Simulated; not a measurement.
# F6Mn2, r2SCAN +U with spin-orbit coupling: a self-consistent calculation at fixed positions

Program: an electronic-structure code (development build), plane waves with its own PAW datasets. The cell is a known structure type with other elements put in, at an estimated volume. It was generated, and needn't be a real material.

## Input

Lengths are in Å, energies in eV and positions fractional. Keys for the starting density, mixing and convergence are left out.

```yaml
crystal:
  lattice:
    - [5.343179, 0.0, 0.0]
    - [-2.671589, 1.54244, 4.471532]
    - [-2.671589, -4.62733, 0.0]
  atoms:
    - { symbol: F, position: [0.0603, 0.75, 0.25] }
    - { symbol: F, position: [0.9397, 0.75, 0.6897] }
    - { symbol: F, position: [0.5, 0.75, 0.8103] }
    - { symbol: F, position: [0.9397, 0.25, 0.75] }
    - { symbol: F, position: [0.0603, 0.25, 0.3103] }
    - { symbol: F, position: [0.5, 0.25, 0.1897] }
    - { symbol: Mn, position: [0.0, 0.0, 0.0], spin: 4.5, spin_axis: [-0.5, -0.86603, 0.0] }
    - { symbol: Mn, position: [0.0, 0.5, 0.5], spin: 4.5, spin_axis: [-0.5, -0.86603, 0.0] }
kpoints:
  mp_grid: { grid: [5, 4, 4], shift: [0.5, 0.0, 0.5] }
magnetization:
  noncollinear: true
  spin_orbit: true
scf:
  occupations: { method: fermi_dirac }
hamiltonian:
  pseudopotentials: { kind: paw_fr }
  xc: r2scan
  hubbard:
    projectors: all-electron-ortho-atomic
    sites: [{ species: Mn, l: d, u_eff: 1.7 }]
basis:
  ecutwfc: 500
```

## Result

- Free energy: -12667.8584 eV per cell, -1583.4823 eV per atom (its zero depends on the PAW datasets)
- Energy extrapolated to zero smearing: -12667.8360 eV per cell
- Valence electrons: 72
- k-points at the start of the run: 40
- Spin: spinor wavefunctions
- Total spin moment of the cell: about (-4.0, -6.9, 0.0) μB

Electrons near each atom are the smooth valence density's integral over a sphere (radii in Å: F 0.96, Mn 1.40). The spheres may overlap, only waves up to 11 Å⁻¹ are summed, and the values aren't ionic charges. The spin moments are the program's own, under a smooth weight round each atom that overlaps its neighbours', so an atom can show some of a neighbour's spin and they needn't add up to the total.

| Atom | Electrons | Spin moment (x, y, z), μB |
|---|---|---|
| F 1 | 6.76 | -0.19, -0.33, 0.00 |
| F 2 | 6.76 | -0.19, -0.33, 0.00 |
| F 3 | 6.76 | -0.19, -0.33, 0.00 |
| F 4 | 6.76 | -0.19, -0.33, 0.00 |
| F 5 | 6.76 | -0.19, -0.33, 0.00 |
| F 6 | 6.76 | -0.19, -0.33, 0.00 |
| Mn 7 | 14.92 | -1.84, -3.18, 0.00 |
| Mn 8 | 14.92 | -1.84, -3.18, 0.00 |

Eigenvalues of the Hubbard occupation matrices (spin and orbital together):

- Mn 7 3d: 0.06 0.06 0.06 0.14 0.14 0.69 0.71 0.99 0.99 0.99
- Mn 8 3d: 0.06 0.06 0.06 0.14 0.14 0.69 0.71 0.99 0.99 0.99

Long-wave Fourier components of the smooth valence density, as its integral over the cell times exp(-iG·r), in electrons:

| h k l | d, Å | Re | Im |
|---|---|---|---|
| 1 0 0 | 3.809 | 33.0 | 0.00 |
| 1 -1 -1 | 3.809 | 33.0 | 0.00 |
| 0 1 -1 | 3.809 | 33.0 | 0.00 |
| 0 1 1 | 2.716 | 10.1 | 0.00 |
| 1 1 -1 | 2.716 | 10.1 | 0.00 |
| 1 -2 0 | 2.716 | 10.1 | 0.00 |
| 1 -1 1 | 2.672 | 7.26 | 0.00 |
| 1 0 -2 | 2.672 | 7.26 | 0.00 |
| 2 -1 -1 | 2.672 | 7.26 | 0.00 |
| 1 0 1 | 2.293 | -13.0 | 0.00 |
| 1 -1 -2 | 2.293 | 13.0 | 0.00 |
| 2 0 -1 | 2.293 | 13.0 | 0.00 |
| 2 -2 -1 | 2.293 | -13.0 | 0.00 |
| 1 -2 1 | 2.293 | 13.0 | 0.00 |

This state isn't known to be the ground state.
